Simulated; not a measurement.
# EuNa2, r2SCAN: a self-consistent calculation at fixed positions

Program: an electronic-structure code (development build), plane waves with its own PAW datasets. The cell is a known structure type with other elements put in, then strained and with its atoms displaced. It was generated, and needn't be a real material.

## Input

Lengths are in Å, energies in eV and positions fractional. Keys for the starting density, mixing and convergence are left out.

```yaml
crystal:
  lattice:
    - [0.039944, 3.314881, 3.294981]
    - [3.297036, 0.08382, 3.251105]
    - [3.331794, 3.305763, 0.049062]
  atoms:
    - { symbol: Eu, position: [0.99579, 0.010713, 0.000916] }
    - { symbol: Na, position: [0.247596, 0.26811, 0.231782] }
    - { symbol: Na, position: [0.744905, 0.756862, 0.756364] }
kpoints:
  mp_grid: { grid: [5, 5, 5], shift: [0.5, 0.5, 0.0] }
magnetization:
  spin_polarized: false
scf:
  occupations: { method: fermi_dirac, width: 0.0166 }
  lower_state_search: standard
hamiltonian:
  pseudopotentials: { kind: paw }
  xc: r2scan
basis:
  ecutwfc: 500
```

## Result

- Free energy: -11745.2566 eV per cell, -3915.0855 eV per atom (its zero depends on the PAW datasets)
- Energy extrapolated to zero smearing: -11745.2495 eV per cell
- Valence electrons: 35
- k-points at the start of the run: 63
- Spin: not polarised

Electrons near each atom are the smooth valence density's integral over a sphere (radii in Å: Eu 1.40, Na 1.40). The spheres may overlap, only waves up to 11 Å⁻¹ are summed, and the values aren't ionic charges.

| Atom | Electrons |
|---|---|
| Eu 1 | 14.95 |
| Na 2 | 8.61 |
| Na 3 | 8.61 |

Long-wave Fourier components of the smooth valence density, as its integral over the cell times exp(-iG·r), in electrons:

| h k l | d, Å | Re | Im |
|---|---|---|---|
| 1 1 1 | 3.843 | 11.0 | -0.53 |
| 1 0 0 | 3.781 | 11.2 | 0.30 |
| 0 0 1 | 3.766 | 12.4 | -0.03 |
| 0 1 0 | 3.713 | 10.7 | -0.71 |
| 0 1 1 | 3.294 | -3.26 | -0.19 |
| 1 0 1 | 3.267 | -3.21 | -0.61 |
| 1 1 0 | 3.248 | -3.26 | 0.32 |
| 1 1 2 | 2.346 | 19.2 | -0.17 |
| 2 1 1 | 2.337 | 19.2 | -0.08 |
| 1 2 1 | 2.314 | 18.9 | -1.96 |
| 1 0 -1 | 2.311 | 19.0 | 0.08 |
| 1 -1 0 | 2.293 | 18.8 | 1.87 |
| 0 1 -1 | 2.271 | 18.6 | -1.76 |
| 1 2 2 | 2.001 | 6.75 | -0.77 |

This state isn't known to be the ground state.
